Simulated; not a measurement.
# Te4I4Th2, PBE: a self-consistent calculation at fixed positions

Program: an electronic-structure code (development build), plane waves with its own PAW datasets. The cell is a crystal's, with a point defect. It was generated, and needn't be a real material.

## Input

Lengths are in Å, energies in eV and positions fractional. Keys for the starting density, mixing and convergence are left out.

```yaml
crystal:
  lattice:
    - [7.780532, 0.031844, 0.010147]
    - [3.860397, -7.282025, 0.02884]
    - [2.844323, 0.035555, -7.278474]
  atoms:
    - { symbol: Te, position: [0.117073, 0.010995, 0.629306] }
    - { symbol: Te, position: [0.874416, 0.989212, 0.316777] }
    - { symbol: I, position: [0.157923, 0.709045, 0.995104] }
    - { symbol: Th, position: [0.856323, 0.283679, 0.015005] }
    - { symbol: Te, position: [0.687383, 0.96081, 0.10469] }
    - { symbol: Te, position: [0.339052, 0.035799, 0.854607] }
    - { symbol: I, position: [0.409107, 0.596557, 0.274042] }
    - { symbol: I, position: [0.048538, 0.529529, 0.704423] }
    - { symbol: Th, position: [0.538049, 0.454996, 0.736185] }
    - { symbol: I, position: [0.004304, 0.44784, 0.233164] }
kpoints:
  mp_grid: { grid: [3, 3, 3], shift: [0.0, 0.5, 0.5] }
magnetization:
  spin_polarized: false
scf:
  occupations: { method: gaussian, width: 0.0315 }
hamiltonian:
  pseudopotentials: { kind: paw }
  xc: pbe
total_charge: -2
basis:
  ecutwfc: 420
```

## Result

- Free energy: -84424.7666 eV per cell, -8442.4767 eV per atom (its zero depends on the PAW datasets)
- Energy extrapolated to zero smearing: -84424.7662 eV per cell
- Valence electrons: 158
- k-points at the start of the run: 14
- Spin: not polarised

Electrons near each atom are the smooth valence density's integral over a sphere (radii in Å: Te 1.40, I 1.40, Th 1.40). The spheres may overlap, only waves up to 11 Å⁻¹ are summed, and the values aren't ionic charges.

| Atom | Electrons |
|---|---|
| Te 1 | 14.06 |
| Te 2 | 14.21 |
| I 3 | 15.27 |
| Th 4 | 8.57 |
| Te 5 | 14.16 |
| Te 6 | 14.10 |
| I 7 | 15.13 |
| I 8 | 15.14 |
| Th 9 | 8.49 |
| I 10 | 15.18 |

Long-wave Fourier components of the smooth valence density, as its integral over the cell times exp(-iG·r), in electrons:

| h k l | d, Å | Re | Im |
|---|---|---|---|
| 0 1 0 | 7.298 | -0.46 | 9.66 |
| 0 0 1 | 7.282 | 23.5 | -6.84 |
| 1 0 0 | 6.507 | 29.3 | -14.8 |
| 1 1 0 | 6.480 | 12.8 | 8.42 |
| 1 0 1 | 5.912 | 21.3 | 0.79 |
| 1 1 1 | 5.866 | 10.1 | -1.44 |
| 0 1 -1 | 5.172 | -4.47 | 0.75 |
| 0 1 1 | 5.138 | 10.7 | 8.67 |
| 1 1 -1 | 4.215 | -23.1 | 15.6 |
| 1 0 -1 | 4.213 | -30.1 | 0.89 |
| 1 -1 0 | 4.050 | -19.2 | 14.3 |
| 1 2 0 | 4.030 | -16.9 | 9.52 |
| 1 -1 1 | 3.901 | 15.6 | -1.72 |
| 1 2 1 | 3.862 | 10.6 | 9.44 |

This state isn't known to be the ground state.
